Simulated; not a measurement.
# Rh3Cr3As3, PBE: a self-consistent calculation at fixed positions

Program: an electronic-structure code (development build), plane waves with its own PAW datasets. The cell is strained, with displaced atoms. It was generated, and needn't be a real material.

## Input

Lengths are in Å, energies in eV and positions fractional. Keys for the starting density, mixing and convergence are left out.

```yaml
crystal:
  lattice:
    - [6.207964, -0.015107, -0.043233]
    - [-3.117065, 5.369715, 0.020055]
    - [-0.025179, -0.00105, 3.65861]
  atoms:
    - { symbol: Rh, position: [0.253077, 0.995116, 0.988432] }
    - { symbol: Rh, position: [0.724277, 0.729606, 0.985818] }
    - { symbol: Rh, position: [0.007524, 0.263125, 0.988619] }
    - { symbol: Cr, position: [0.600568, 0.012695, 0.504324] }
    - { symbol: Cr, position: [0.412671, 0.410173, 0.518911] }
    - { symbol: Cr, position: [0.027713, 0.613782, 0.514274] }
    - { symbol: As, position: [0.993126, 0.003993, 0.494297] }
    - { symbol: As, position: [0.338171, 0.664652, 0.977493] }
    - { symbol: As, position: [0.672281, 0.342425, 0.005388] }
kpoints:
  mp_grid: { grid: [4, 4, 5], shift: [0.0, 0.0, 0.5] }
magnetization:
  spin_polarized: false
scf:
  occupations: { method: fermi_dirac }
  lower_state_search: "off"
hamiltonian:
  pseudopotentials: { kind: paw }
  xc: pbe
basis:
  ecutwfc: 420
```

## Result

- Free energy: -43910.3085 eV per cell, -4878.9232 eV per atom (its zero depends on the PAW datasets)
- Energy extrapolated to zero smearing: -43910.1108 eV per cell
- Valence electrons: 138
- k-points at the start of the run: 42
- Spin: not polarised

Electrons near each atom are the smooth valence density's integral over a sphere (radii in Å: Rh 1.40, Cr 1.40, As 1.40). The spheres may overlap, only waves up to 11 Å⁻¹ are summed, and the values aren't ionic charges.

| Atom | Electrons |
|---|---|
| Rh 1 | 16.72 |
| Rh 2 | 16.89 |
| Rh 3 | 16.81 |
| Cr 4 | 13.44 |
| Cr 5 | 13.50 |
| Cr 6 | 13.45 |
| As 7 | 14.90 |
| As 8 | 14.99 |
| As 9 | 14.79 |

Long-wave Fourier components of the smooth valence density, as its integral over the cell times exp(-iG·r), in electrons:

| h k l | d, Å | Re | Im |
|---|---|---|---|
| 1 -1 0 | 5.384 | 5.39 | 1.44 |
| 0 1 0 | 5.362 | 3.38 | 0.86 |
| 1 0 0 | 5.361 | 3.74 | -1.18 |
| 0 0 1 | 3.658 | 16.5 | 6.21 |
| 1 -2 0 | 3.104 | 4.08 | -3.35 |
| 2 -1 0 | 3.104 | 3.95 | 5.71 |
| 1 1 0 | 3.091 | 9.72 | -3.71 |
| 1 -1 -1 | 3.042 | -1.78 | -0.48 |
| 1 0 -1 | 3.039 | -6.95 | 0.95 |
| 0 1 -1 | 3.023 | -5.01 | 1.92 |
| 0 1 1 | 3.021 | -8.35 | -1.38 |
| 1 -1 1 | 3.010 | -4.26 | -0.05 |
| 1 0 1 | 3.005 | -2.96 | -0.42 |
| 2 -2 0 | 2.692 | 5.83 | 2.07 |

This state isn't known to be the ground state.
